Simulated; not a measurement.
# NdPd3, PBE: a self-consistent calculation at fixed positions

Program: an electronic-structure code (development build), plane waves with its own PAW datasets. The cell is strained, with displaced atoms. It was generated, and needn't be a real material.

## Input

Lengths are in Å, energies in eV and positions fractional. Keys for the starting density, mixing and convergence are left out.

```yaml
crystal:
  lattice:
    - [4.048211, -0.036907, 0.052507]
    - [-0.036907, 3.992385, 0.03394]
    - [0.052507, 0.03394, 4.095907]
  atoms:
    - { symbol: Nd, position: [0.017813, 0.992494, 0.017892] }
    - { symbol: Pd, position: [0.993697, 0.515293, 0.497403] }
    - { symbol: Pd, position: [0.568529, 0.026481, 0.489847] }
    - { symbol: Pd, position: [0.525584, 0.509193, 0.999577] }
kpoints:
  mp_grid: { grid: [5, 5, 5], shift: [0.0, 0.0, 0.0] }
magnetization:
  spin_polarized: false
scf:
  occupations: { method: fermi_dirac }
  lower_state_search: "off"
hamiltonian:
  pseudopotentials: { kind: paw }
  xc: pbe
basis:
  ecutwfc: 420
```

## Result

- Free energy: -28250.5509 eV per cell, -7062.6377 eV per atom (its zero depends on the PAW datasets)
- Energy extrapolated to zero smearing: -28250.2607 eV per cell
- Valence electrons: 68
- k-points at the start of the run: 63
- Spin: not polarised

Electrons near each atom are the smooth valence density's integral over a sphere (radii in Å: Nd 1.40, Pd 1.40). The spheres may overlap, only waves up to 11 Å⁻¹ are summed, and the values aren't ionic charges.

| Atom | Electrons |
|---|---|
| Nd 1 | 11.87 |
| Pd 2 | 17.48 |
| Pd 3 | 17.49 |
| Pd 4 | 17.45 |

Long-wave Fourier components of the smooth valence density, as its integral over the cell times exp(-iG·r), in electrons:

| h k l | d, Å | Re | Im |
|---|---|---|---|
| 0 0 1 | 4.094 | -5.16 | -2.12 |
| 1 0 0 | 4.047 | -3.73 | 7.69 |
| 0 1 0 | 3.991 | -5.26 | 0.26 |
| 1 0 1 | 2.916 | -5.84 | -4.33 |
| 0 1 1 | 2.883 | -5.05 | 0.46 |
| 1 -1 0 | 2.869 | -4.71 | -0.69 |
| 1 0 -1 | 2.841 | -6.26 | -3.71 |
| 0 1 -1 | 2.834 | -4.89 | 2.93 |
| 1 1 0 | 2.816 | -3.39 | 4.09 |
| 1 -1 1 | 2.356 | 31.5 | -2.56 |
| 1 1 1 | 2.353 | 30.4 | -7.79 |
| 1 -1 -1 | 2.343 | 31.2 | -3.04 |
| 1 1 -1 | 2.288 | 28.7 | -7.86 |
| 0 0 2 | 2.047 | 26.1 | 0.55 |

This state isn't known to be the ground state.
